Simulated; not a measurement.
# Ca8Cl8F8, r2SCAN: a self-consistent calculation at fixed positions

Program: an electronic-structure code (development build), plane waves with its own PAW datasets. The cell is a crystal's, with a point defect. It was generated, and needn't be a real material. It carries a charge of -1 e.

## Input

Lengths are in Å, energies in eV and positions fractional. Keys for the starting density, mixing and convergence are left out.

```yaml
crystal:
  lattice:
    - [7.707742, 3.876123, -0.074486]
    - [0.070008, 7.61223, -0.004365]
    - [-0.063298, -0.003821, 6.795543]
  atoms:
    - { symbol: Ca, position: [0.093317, 0.075229, 0.172246] }
    - { symbol: Ca, position: [0.115629, 0.545751, 0.21726] }
    - { symbol: Cl, position: [0.629221, 0.270828, 0.176576] }
    - { symbol: Ca, position: [0.588956, 0.819968, 0.192793] }
    - { symbol: Ca, position: [0.358529, 0.197246, 0.840585] }
    - { symbol: Ca, position: [0.357485, 0.730356, 0.794765] }
    - { symbol: Ca, position: [0.912018, 0.408655, 0.80303] }
    - { symbol: Ca, position: [0.887015, 0.928412, 0.753041] }
    - { symbol: Cl, position: [0.105647, 0.042269, 0.650354] }
    - { symbol: Ca, position: [0.135053, 0.53865, 0.678178] }
    - { symbol: Cl, position: [0.642418, 0.311298, 0.688231] }
    - { symbol: Cl, position: [0.633751, 0.810757, 0.659265] }
    - { symbol: Cl, position: [0.390267, 0.172967, 0.363627] }
    - { symbol: Cl, position: [0.372748, 0.688958, 0.388671] }
    - { symbol: Cl, position: [0.909637, 0.433077, 0.329162] }
    - { symbol: Cl, position: [0.871764, 0.938768, 0.348572] }
    - { symbol: F, position: [0.37912, 0.427738, 0.00852] }
    - { symbol: F, position: [0.358988, 0.933001, 0.005116] }
    - { symbol: F, position: [0.870512, 0.176205, 0.015534] }
    - { symbol: F, position: [0.883037, 0.73482, 0.997753] }
    - { symbol: F, position: [0.109919, 0.328198, 0.977709] }
    - { symbol: F, position: [0.151141, 0.803984, 0.081326] }
    - { symbol: F, position: [0.627214, 0.077634, 0.018928] }
    - { symbol: F, position: [0.641956, 0.579889, 0.012655] }
kpoints:
  mp_grid: { grid: [3, 3, 3], shift: [0.0, 0.0, 0.0] }
magnetization:
  spin_polarized: false
scf:
  occupations: { method: methfessel_paxton, width: 0.0539 }
  lower_state_search: "off"
hamiltonian:
  pseudopotentials: { kind: paw }
  xc: r2scan
total_charge: -1
basis:
  ecutwfc: 500
```

## Result

- Free energy: -29746.4318 eV per cell, -1239.4347 eV per atom (its zero depends on the PAW datasets)
- Energy extrapolated to zero smearing: -29746.4298 eV per cell
- Valence electrons: 193
- k-points at the start of the run: 14
- Spin: not polarised

Electrons near each atom are the smooth valence density's integral over a sphere (radii in Å: Ca 1.40, Cl 1.28, F 0.96). The spheres may overlap, only waves up to 11 Å⁻¹ are summed, and the values aren't ionic charges.

| Atom | Electrons |
|---|---|
| Ca 1 | 8.90 |
| Ca 2 | 8.58 |
| Cl 3 | 6.40 |
| Ca 4 | 8.60 |
| Ca 5 | 8.70 |
| Ca 6 | 8.61 |
| Ca 7 | 8.81 |
| Ca 8 | 8.63 |
| Cl 9 | 6.38 |
| Ca 10 | 8.73 |
| Cl 11 | 6.29 |
| Cl 12 | 6.29 |
| Cl 13 | 6.28 |
| Cl 14 | 6.29 |
| Cl 15 | 6.34 |
| Cl 16 | 6.30 |
| F 17 | 6.74 |
| F 18 | 6.82 |
| F 19 | 6.80 |
| F 20 | 6.74 |
| F 21 | 6.87 |
| F 22 | 6.80 |
| F 23 | 6.77 |
| F 24 | 6.76 |

Long-wave Fourier components of the smooth valence density, as the integral over the cell of the density times exp(-iG·r), in electrons:

| h k l | d, Å | Re | Im |
|---|---|---|---|
| 1 0 0 | 7.671 | 8.81 | -6.20 |
| 1 1 0 | 6.869 | -2.74 | 1.89 |
| 0 0 1 | 6.795 | 45.9 | 2.20 |
| 0 1 0 | 6.769 | 4.33 | 1.10 |
| 1 0 -1 | 5.134 | -2.21 | -2.05 |
| 1 0 1 | 5.040 | -0.81 | 1.19 |
| 1 1 -1 | 4.853 | -1.34 | -2.86 |
| 0 1 1 | 4.814 | 4.06 | -9.35 |
| 1 1 1 | 4.808 | -1.47 | -3.11 |
| 0 1 -1 | 4.778 | -0.39 | -1.40 |
| 2 1 0 | 4.281 | -0.36 | 2.90 |
| 1 -1 0 | 4.209 | -6.25 | 9.79 |
| 2 0 0 | 3.835 | 5.62 | 0.18 |
| 1 2 0 | 3.806 | 12.8 | 1.91 |

This state isn't known to be the ground state.
